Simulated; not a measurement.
# Ba2V2O6, r2SCAN +U: a self-consistent calculation at fixed positions

Program: an electronic-structure code (development build), plane waves with its own PAW datasets. The cell is a known structure type with other elements put in, at an estimated volume. It was generated, and needn't be a real material.

## Input

Lengths are in Å, energies in eV and positions fractional. Keys for the starting density, mixing and convergence are left out.

```yaml
crystal:
  lattice:
    - [4.00747976, 0.0, 4.00747976]
    - [0.0, 4.00747976, 0.0]
    - [4.00747976, 0.0, -4.00747976]
  atoms:
    - { symbol: Ba, position: [0.0, 0.5, 0.5] }
    - { symbol: Ba, position: [0.5, 0.5, 0.0] }
    - { symbol: V, position: [0.0, 0.0, 0.0], spin: 2.0 }
    - { symbol: V, position: [0.5, 0.0, 0.5], spin: 2.0 }
    - { symbol: O, position: [0.25, 0.0, 0.25] }
    - { symbol: O, position: [0.75, 0.0, 0.75] }
    - { symbol: O, position: [0.0, 0.5, 0.0] }
    - { symbol: O, position: [0.5, 0.5, 0.5] }
    - { symbol: O, position: [0.25, 0.0, 0.75] }
    - { symbol: O, position: [0.75, 0.0, 0.25] }
kpoints:
  mp_grid: { grid: [3, 5, 3], shift: [0.5, 0.5, 0.5] }
magnetization:
  spin_polarized: true
scf:
  occupations: { method: fermi_dirac }
hamiltonian:
  pseudopotentials: { kind: paw }
  xc: r2scan
  hubbard:
    projectors: all-electron-ortho-atomic
    sites: [{ species: V, l: d, u_eff: 4.62 }]
basis:
  ecutwfc: 500
```

## Result

- Free energy: -21180.5003 eV per cell, -2118.0500 eV per atom (its zero depends on the PAW datasets)
- Energy extrapolated to zero smearing: -21180.4998 eV per cell
- Valence electrons: 82
- k-points at the start of the run: 23 (the crystal's symmetry wasn't imposed)
- Spin: collinear
- Total spin moment of the cell: about 2.0 μB

Electrons near each atom are the smooth valence density's integral over a sphere (radii in Å: Ba 1.40, V 1.40, O 0.95). The spheres may overlap, only waves up to 11 Å⁻¹ are summed, and the values aren't ionic charges. The spin moments are the program's own, from other spheres that don't overlap.

| Atom | Electrons | Spin moment, μB |
|---|---|---|
| Ba 1 | 7.43 | 0.00 |
| Ba 2 | 7.43 | 0.00 |
| V 3 | 12.60 | 0.96 |
| V 4 | 12.60 | 0.96 |
| O 5 | 5.73 | -0.06 |
| O 6 | 5.73 | -0.06 |
| O 7 | 5.73 | -0.05 |
| O 8 | 5.73 | -0.05 |
| O 9 | 5.73 | -0.06 |
| O 10 | 5.73 | -0.06 |

Long-wave Fourier components of the smooth valence density, as its integral over the cell times exp(-iG·r), in electrons:

| h k l | d, Å | Re | Im |
|---|---|---|---|
| 0 1 0 | 4.008 | 19.0 | 0.00 |
| 1 0 1 | 4.008 | 19.0 | 0.00 |
| 1 0 -1 | 4.008 | 19.0 | 0.00 |
| 0 1 1 | 3.272 | 0.05 | 0.00 |
| 0 1 -1 | 3.272 | -0.05 | 0.00 |
| 0 0 2 | 2.834 | 12.8 | 0.00 |
| 1 1 1 | 2.834 | 12.9 | 0.00 |
| 1 1 -1 | 2.834 | 12.9 | 0.00 |
| 1 -1 1 | 2.834 | 12.8 | 0.00 |
| 1 -1 -1 | 2.834 | 12.8 | 0.00 |
| 2 0 0 | 2.834 | 12.9 | 0.00 |
| 1 0 2 | 2.535 | 0.06 | 0.00 |
| 1 0 -2 | 2.535 | -0.06 | 0.00 |
| 2 0 1 | 2.535 | 0.06 | 0.00 |

This state isn't known to be the ground state.
